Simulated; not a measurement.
# F6La2, Hartree-Fock: a self-consistent calculation at fixed positions

Program: an electronic-structure code (development build), plane waves with its own PAW datasets. The cell is a known structure type with other elements put in, at an estimated volume. It was generated, and needn't be a real material.

## Input

Lengths are in Å, energies in eV and positions fractional. Keys for the starting density, mixing and convergence are left out.

```yaml
crystal:
  lattice:
    - [2.657425, -5.135473, 0.0]
    - [2.657425, -1.880173, -4.778917]
    - [6.290854, 0.0, 0.0]
  atoms:
    - { symbol: F, position: [0.38, 0.75, 0.75] }
    - { symbol: F, position: [0.12, 0.38, 0.75] }
    - { symbol: F, position: [0.75, 0.12, 0.75] }
    - { symbol: F, position: [0.62, 0.25, 0.25] }
    - { symbol: F, position: [0.88, 0.62, 0.25] }
    - { symbol: F, position: [0.25, 0.88, 0.25] }
    - { symbol: La, position: [0.0, 0.0, 0.0] }
    - { symbol: La, position: [0.5, 0.5, 0.5] }
kpoints:
  mp_grid: { grid: [2, 2, 2], shift: [0, 0, 0] }
magnetization:
  spin_polarized: false
scf:
  occupations: { method: fermi_dirac, width: 0.018 }
hamiltonian:
  pseudopotentials: { kind: paw }
  xc: hf
basis:
  ecutwfc: 420
```

## Result

The hybrid ran on the mesh above. Its free energy and density were then corrected to a 4×4×4 mesh, by adding the change that a PBE run showed between the two meshes.

- Free energy: -17174.7249 eV per cell, -2146.8406 eV per atom (its zero depends on the PAW datasets)
- Valence electrons: 64
- k-points at the start of the run: 4
- Spin: not polarised

Electrons near each atom are the smooth valence density's integral over a sphere (radii in Å: F 0.96, La 1.40). The spheres may overlap, only waves up to 11 Å⁻¹ are summed, and the values aren't ionic charges.

| Atom | Electrons |
|---|---|
| F 1 | 6.89 |
| F 2 | 6.89 |
| F 3 | 6.89 |
| F 4 | 6.89 |
| F 5 | 6.89 |
| F 6 | 6.89 |
| La 7 | 8.14 |
| La 8 | 8.14 |

Long-wave Fourier components of the smooth valence density, as its integral over the cell times exp(-iG·r), in electrons:

| h k l | d, Å | Re | Im |
|---|---|---|---|
| 1 0 1 | 4.244 | 16.9 | 0.00 |
| 0 1 1 | 4.244 | 16.9 | 0.00 |
| 1 1 0 | 4.244 | 16.9 | 0.00 |
| 0 1 -1 | 3.125 | 4.32 | 0.00 |
| 1 0 -1 | 3.125 | 4.32 | 0.00 |
| 1 1 2 | 3.125 | 4.32 | 0.00 |
| 1 -1 0 | 2.891 | -8.20 | 0.00 |
| 2 1 1 | 2.891 | -8.20 | 0.00 |
| 1 2 1 | 2.891 | -8.20 | 0.00 |
| 0 0 2 | 2.666 | -25.0 | 0.00 |
| 2 1 2 | 2.542 | 25.0 | 0.00 |
| 1 2 0 | 2.542 | 25.0 | 0.00 |
| 1 2 2 | 2.542 | -25.0 | 0.00 |
| 1 -1 1 | 2.542 | -25.0 | 0.00 |

This state isn't known to be the ground state.
